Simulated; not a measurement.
# C4N8Hg4, PBE: a self-consistent calculation at fixed positions

Program: an electronic-structure code (development build), plane waves with its own PAW datasets. The cell is disordered. It was generated, and needn't be a real material.

## Input

Lengths are in Å, energies in eV and positions fractional. Keys for the starting density, mixing and convergence are left out.

```yaml
crystal:
  lattice:
    - [6.69446, 0.034556, -0.776727]
    - [0.480513, 6.45281, -0.165235]
    - [0.367478, 0.165086, 5.716491]
  atoms:
    - { symbol: C, position: [0.094854, 0.926453, 0.843181] }
    - { symbol: C, position: [0.705234, 0.475829, 0.759375] }
    - { symbol: C, position: [0.463761, 0.422424, 0.499111] }
    - { symbol: C, position: [0.671327, 0.126173, 0.516097] }
    - { symbol: "N", position: [0.087232, 0.184174, 0.101887] }
    - { symbol: "N", position: [0.486433, 0.009121, 0.065537] }
    - { symbol: "N", position: [0.335197, 0.163162, 0.354364] }
    - { symbol: "N", position: [0.829292, 0.15833, 0.861593] }
    - { symbol: "N", position: [0.022325, 0.121941, 0.519086] }
    - { symbol: "N", position: [0.124038, 0.426609, 0.444142] }
    - { symbol: "N", position: [0.665822, 0.791122, 0.599535] }
    - { symbol: "N", position: [0.979291, 0.634379, 0.701197] }
    - { symbol: Hg, position: [0.859273, 0.878108, 0.204141] }
    - { symbol: Hg, position: [0.767776, 0.418189, 0.218187] }
    - { symbol: Hg, position: [0.277258, 0.789551, 0.461184] }
    - { symbol: Hg, position: [0.332646, 0.447881, 0.936432] }
kpoints:
  mp_grid: { grid: [3, 3, 3], shift: [0.5, 0.0, 0.5] }
magnetization:
  spin_polarized: false
scf:
  occupations: { method: fermi_dirac }
  lower_state_search: "off"
hamiltonian:
  pseudopotentials: { kind: paw }
  xc: pbe
basis:
  ecutwfc: 420
```

## Result

- Free energy: -59276.1211 eV per cell, -3704.7576 eV per atom (its zero depends on the PAW datasets)
- Energy extrapolated to zero smearing: -59275.9333 eV per cell
- Valence electrons: 136
- k-points at the start of the run: 14
- Spin: not polarised

Electrons near each atom are the smooth valence density's integral over a sphere (radii in Å: C 1.06, N 1.02, Hg 1.40). The spheres may overlap, only waves up to 11 Å⁻¹ are summed, and the values aren't ionic charges.

| Atom | Electrons |
|---|---|
| C 1 | 2.96 |
| C 2 | 3.00 |
| C 3 | 3.07 |
| C 4 | 2.97 |
| N 5 | 4.22 |
| N 6 | 4.14 |
| N 7 | 4.22 |
| N 8 | 4.22 |
| N 9 | 4.18 |
| N 10 | 4.19 |
| N 11 | 4.19 |
| N 12 | 4.19 |
| Hg 13 | 18.36 |
| Hg 14 | 18.38 |
| Hg 15 | 18.37 |
| Hg 16 | 18.33 |

Long-wave Fourier components of the smooth valence density, as the integral over the cell of the density times exp(-iG·r), in electrons:

| h k l | d, Å | Re | Im |
|---|---|---|---|
| 1 0 0 | 6.708 | 7.40 | 0.17 |
| 0 1 0 | 6.451 | -7.52 | 2.56 |
| 0 0 1 | 5.723 | -2.77 | -23.2 |
| 1 1 0 | 4.853 | 17.2 | 8.02 |
| 1 0 -1 | 4.470 | -17.2 | 16.9 |
| 1 -1 0 | 4.469 | 6.24 | 0.39 |
| 0 1 1 | 4.307 | -9.19 | -24.1 |
| 0 1 -1 | 4.255 | -9.45 | -8.99 |
| 1 0 1 | 4.246 | 15.6 | 1.21 |
| 1 1 -1 | 3.754 | 2.15 | 13.8 |
| 1 1 1 | 3.651 | -12.3 | 15.5 |
| 1 -1 -1 | 3.599 | 31.0 | 4.57 |
| 1 -1 1 | 3.451 | 8.78 | 5.54 |
| 2 0 0 | 3.354 | -29.1 | 24.9 |

This state isn't known to be the ground state.
